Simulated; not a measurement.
# O4Zr2, HSE06: a self-consistent calculation at fixed positions

Program: an electronic-structure code (development build), plane waves with its own PAW datasets. The cell is strained, with displaced atoms. It was generated, and needn't be a real material.

## Input

Lengths are in Å, energies in eV and positions fractional. Keys for the starting density, mixing and convergence are left out.

```yaml
crystal:
  lattice:
    - [3.65051184, -0.00038011, -0.00049987]
    - [-0.00038011, 3.65054655, -2.08e-05]
    - [-0.00072119, -3.001e-05, 5.26616637]
  atoms:
    - { symbol: O, position: [0.01212266, 0.49844451, 0.06158595] }
    - { symbol: O, position: [0.00673835, 0.489417, 0.54373062] }
    - { symbol: O, position: [0.48037123, 0.00113511, 0.44171062] }
    - { symbol: O, position: [0.48549962, 0.98145401, 0.95999711] }
    - { symbol: Zr, position: [0.99001912, 0.01572803, 0.99950029] }
    - { symbol: Zr, position: [0.48295839, 0.50207587, 0.51324933] }
kpoints:
  mp_grid: { grid: [3, 3, 2], shift: [0, 0, 0] }
magnetization:
  spin_polarized: false
scf:
  occupations: { method: methfessel_paxton, width: 0.038 }
hamiltonian:
  pseudopotentials: { kind: paw }
  xc: hse06
basis:
  ecutwfc: 420
```

## Result

The hybrid ran on the mesh above. Its free energy and density were then corrected to a 5×5×4 mesh, by adding the change that a PBE run showed between the two meshes.

- Free energy: -10644.3130 eV per cell, -1774.0522 eV per atom (its zero depends on the PAW datasets)
- Valence electrons: 48
- k-points at the start of the run: 10
- Spin: not polarised

Electrons near each atom are the smooth valence density's integral over a sphere (radii in Å: O 0.95, Zr 1.40). The spheres may overlap, only waves up to 11 Å⁻¹ are summed, and the values aren't ionic charges.

| Atom | Electrons |
|---|---|
| O 1 | 5.99 |
| O 2 | 6.04 |
| O 3 | 5.97 |
| O 4 | 6.01 |
| Zr 5 | 11.56 |
| Zr 6 | 11.60 |

Long-wave Fourier components of the smooth valence density, as its integral over the cell times exp(-iG·r), in electrons:

| h k l | d, Å | Re | Im |
|---|---|---|---|
| 0 0 1 | 5.266 | 0.02 | -0.45 |
| 0 1 0 | 3.651 | -0.06 | -0.44 |
| 1 0 0 | 3.651 | 0.06 | -2.02 |
| 1 0 -1 | 3.001 | 11.5 | 1.45 |
| 0 1 -1 | 3.000 | 12.1 | 0.62 |
| 0 1 1 | 3.000 | 11.9 | -0.36 |
| 1 0 1 | 3.000 | 11.2 | 0.53 |
| 0 0 2 | 2.633 | 23.9 | -1.13 |
| 1 -1 0 | 2.582 | -6.86 | 1.75 |
| 1 1 0 | 2.581 | -6.74 | -0.88 |
| 1 -1 -1 | 2.318 | 0.19 | -0.51 |
| 1 -1 1 | 2.318 | -0.27 | 1.75 |
| 1 1 -1 | 2.318 | -0.02 | -1.72 |
| 1 1 1 | 2.317 | 0.20 | 0.57 |

This state isn't known to be the ground state.
